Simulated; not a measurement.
# Yb3Sn3Pt3, r2SCAN: a self-consistent calculation at fixed positions

Program: an electronic-structure code (development build), plane waves with its own PAW datasets. The cell is a known structure type with other elements put in, at an estimated volume. It was generated, and needn't be a real material.

## Input

Lengths are in Å, energies in eV and positions fractional. Keys for the starting density, mixing and convergence are left out.

```yaml
crystal:
  lattice:
    - [3.787489, 6.560119, 0.0]
    - [-3.787489, 6.560119, 0.0]
    - [0.0, 0.0, 3.686361]
  atoms:
    - { symbol: Yb, position: [0.40152, 0.59848, 0.0], spin: 1.0 }
    - { symbol: Yb, position: [0.59848, 0.0, 0.0], spin: 1.0 }
    - { symbol: Yb, position: [0.0, 0.40152, 0.0], spin: 1.0 }
    - { symbol: Sn, position: [0.73417, 0.26583, 0.5] }
    - { symbol: Sn, position: [0.26583, 0.0, 0.5] }
    - { symbol: Sn, position: [0.0, 0.73417, 0.5] }
    - { symbol: Pt, position: [0.3333, 0.3334, 0.5] }
    - { symbol: Pt, position: [0.6667, 0.6666, 0.5] }
    - { symbol: Pt, position: [0.0, 0.0, 0.0] }
kpoints:
  mp_grid: { grid: [3, 3, 5], shift: [0.0, 0.0, 0.0] }
magnetization:
  spin_polarized: true
  magnetic_field: 8.79
scf:
  occupations: { method: fermi_dirac }
hamiltonian:
  pseudopotentials: { kind: paw }
  xc: r2scan
basis:
  ecutwfc: 500
```

## Result

- Free energy: -97153.2618 eV per cell, -10794.8069 eV per atom (its zero depends on the PAW datasets)
- Energy extrapolated to zero smearing: -97153.0680 eV per cell
- Valence electrons: 168
- k-points at the start of the run: 12
- Spin: collinear
- Total spin moment of the cell: about 0.9 μB

Electrons near each atom are the smooth valence density's integral over a sphere (radii in Å: Yb 1.40, Sn 1.40, Pt 1.40). The spheres may overlap, only waves up to 11 Å⁻¹ are summed, and the values aren't ionic charges. The spin moments are the program's own, from other spheres that don't overlap.

| Atom | Electrons | Spin moment, μB |
|---|---|---|
| Yb 1 | 22.14 | 0.28 |
| Yb 2 | 22.14 | 0.28 |
| Yb 3 | 22.14 | 0.28 |
| Sn 4 | 12.45 | 0.00 |
| Sn 5 | 12.44 | 0.00 |
| Sn 6 | 12.45 | 0.00 |
| Pt 7 | 17.14 | 0.01 |
| Pt 8 | 17.14 | 0.01 |
| Pt 9 | 17.23 | 0.00 |

Long-wave Fourier components of the smooth valence density, as its integral over the cell times exp(-iG·r), in electrons:

| h k l | d, Å | Re | Im |
|---|---|---|---|
| 0 1 0 | 6.560 | -3.92 | 0.00 |
| 1 1 0 | 6.560 | -3.91 | 0.00 |
| 1 0 0 | 6.560 | -3.91 | 0.00 |
| 1 2 0 | 3.788 | 3.61 | 17.8 |
| 1 -1 0 | 3.788 | 3.61 | 17.8 |
| 2 1 0 | 3.788 | 3.60 | -17.8 |
| 0 0 1 | 3.686 | 13.2 | 0.00 |
| 0 2 0 | 3.280 | 20.1 | 0.00 |
| 2 2 0 | 3.280 | 20.1 | 0.00 |
| 2 0 0 | 3.280 | 20.1 | 0.00 |
| 0 1 1 | 3.214 | 5.61 | 0.00 |
| 0 1 -1 | 3.214 | 5.61 | 0.00 |
| 1 0 1 | 3.214 | 5.60 | 0.00 |
| 1 0 -1 | 3.214 | 5.60 | 0.00 |

This state isn't known to be the ground state.
